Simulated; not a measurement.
# Hg, PBE: a self-consistent calculation at fixed positions

Program: an electronic-structure code (development build), plane waves with its own PAW datasets. The cell is a known structure type with other elements put in, then strained and with its atoms displaced. It was generated, and needn't be a real material.

## Input

Lengths are in Å, energies in eV and positions fractional. Keys for the starting density, mixing and convergence are left out.

```yaml
crystal:
  lattice:
    - [-2.163139, 2.18502, 2.166739]
    - [2.201369, -2.13601, 2.155958]
    - [2.151975, 2.124845, -2.117729]
  atoms:
    - { symbol: Hg, position: [0.990444, 0.913642, 0.014549] }
kpoints:
  mp_grid: { grid: [6, 6, 6], shift: [0.5, 0.5, 0.5] }
magnetization:
  spin_polarized: false
scf:
  occupations: { method: fermi_dirac, width: 0.014 }
  lower_state_search: "off"
hamiltonian:
  pseudopotentials: { kind: paw }
  xc: pbe
basis:
  ecutwfc: 420
```

## Result

- Free energy: -13813.4179 eV per cell, -13813.4179 eV per atom (its zero depends on the PAW datasets)
- Energy extrapolated to zero smearing: -13813.4179 eV per cell
- Valence electrons: 20
- k-points at the start of the run: 108
- Spin: not polarised

Electrons near each atom are the smooth valence density's integral over a sphere (radii in Å: Hg 1.40). The spheres may overlap, only waves up to 11 Å⁻¹ are summed, and the values aren't ionic charges.

| Atom | Electrons |
|---|---|
| Hg 1 | 18.46 |

Long-wave Fourier components of the smooth valence density, as its integral over the cell times exp(-iG·r), in electrons:

| h k l | d, Å | Re | Im |
|---|---|---|---|
| 0 1 0 | 3.094 | 11.0 | 6.64 |
| 1 0 0 | 3.087 | 12.8 | 0.77 |
| 1 -1 0 | 3.071 | 11.3 | -5.93 |
| 0 0 1 | 3.054 | 12.7 | -1.16 |
| 1 0 -1 | 3.040 | 12.5 | 1.91 |
| 0 1 -1 | 3.017 | 10.2 | 7.46 |
| 1 -1 -1 | 2.176 | 8.18 | -3.38 |
| 1 1 -1 | 2.161 | 6.74 | 5.61 |
| 1 -1 1 | 2.155 | 7.33 | -4.74 |
| 1 1 0 | 1.788 | 5.29 | 3.64 |
| 0 1 1 | 1.786 | 5.76 | 2.79 |
| 1 -2 0 | 1.779 | 3.30 | -5.43 |
| 1 0 1 | 1.778 | 6.34 | -0.20 |
| 2 -1 0 | 1.774 | 5.76 | -2.59 |

This state isn't known to be the ground state.
